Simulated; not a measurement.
# NiSi3P4, a composed functional: a self-consistent calculation at fixed positions

Program: an electronic-structure code (development build), plane waves with its own PAW datasets. The cell is strained, with displaced atoms. It was generated, and needn't be a real material.

## Input

Lengths are in Å, energies in eV and positions fractional. Keys for the starting density, mixing and convergence are left out.

```yaml
crystal:
  lattice:
    - [-0.004905, 5.118307, -0.00891]
    - [5.090126, -0.004905, -0.010899]
    - [2.553541, 2.565637, -5.151368]
  atoms:
    - { symbol: Ni, position: [0.014855, 0.999061, 0.039173] }
    - { symbol: Si, position: [0.488516, 0.532456, 0.993002] }
    - { symbol: P, position: [0.665171, 0.109161, 0.211012] }
    - { symbol: P, position: [0.92217, 0.86066, 0.752703] }
    - { symbol: P, position: [0.106029, 0.619982, 0.246756] }
    - { symbol: P, position: [0.326117, 0.29953, 0.806122] }
    - { symbol: Si, position: [0.184482, 0.757133, 0.522691] }
    - { symbol: Si, position: [0.733991, 0.268651, 0.440741] }
kpoints:
  mp_grid: { grid: [4, 4, 4], shift: [0.0, 0.0, 0.5] }
magnetization:
  spin_polarized: false
scf:
  occupations: { method: fermi_dirac }
  lower_state_search: "off"
hamiltonian:
  pseudopotentials: { kind: paw }
  xc: { exchange: r2scan, correlation: pbesol }
total_charge: -1
basis:
  ecutwfc: 500
```

## Result

- Free energy: -10807.5912 eV per cell, -1350.9489 eV per atom (its zero depends on the PAW datasets)
- Energy extrapolated to zero smearing: -10807.5497 eV per cell
- Valence electrons: 51
- k-points at the start of the run: 32
- Spin: not polarised

Electrons near each atom are the smooth valence density's integral over a sphere (radii in Å: Ni 1.38, Si 1.40, P 1.39). The spheres may overlap, only waves up to 11 Å⁻¹ are summed, and the values aren't ionic charges.

| Atom | Electrons |
|---|---|
| Ni 1 | 19.26 |
| Si 2 | 3.74 |
| P 3 | 5.55 |
| P 4 | 5.27 |
| P 5 | 5.47 |
| P 6 | 5.65 |
| Si 7 | 4.14 |
| Si 8 | 3.81 |

Long-wave Fourier components of the smooth valence density, as its integral over the cell times exp(-iG·r), in electrons:

| h k l | d, Å | Re | Im |
|---|---|---|---|
| 0 0 1 | 5.141 | 15.6 | -4.46 |
| 1 0 1 | 4.588 | 14.2 | -5.16 |
| 1 0 0 | 4.576 | 16.6 | -2.05 |
| 0 1 1 | 4.569 | 13.0 | -3.92 |
| 0 1 0 | 4.554 | 14.7 | 0.13 |
| 1 -1 0 | 3.613 | 13.2 | -2.84 |
| 1 1 1 | 3.606 | 12.7 | -5.74 |
| 1 1 2 | 2.960 | 14.9 | -13.8 |
| 1 -1 -1 | 2.957 | 15.0 | -3.97 |
| 1 -1 1 | 2.955 | 17.2 | 3.20 |
| 1 1 0 | 2.945 | 15.7 | 5.51 |
| 1 0 2 | 2.853 | 9.74 | -7.96 |
| 0 1 2 | 2.849 | 11.8 | -7.17 |
| 1 0 -1 | 2.843 | 10.2 | 1.39 |

This state isn't known to be the ground state.
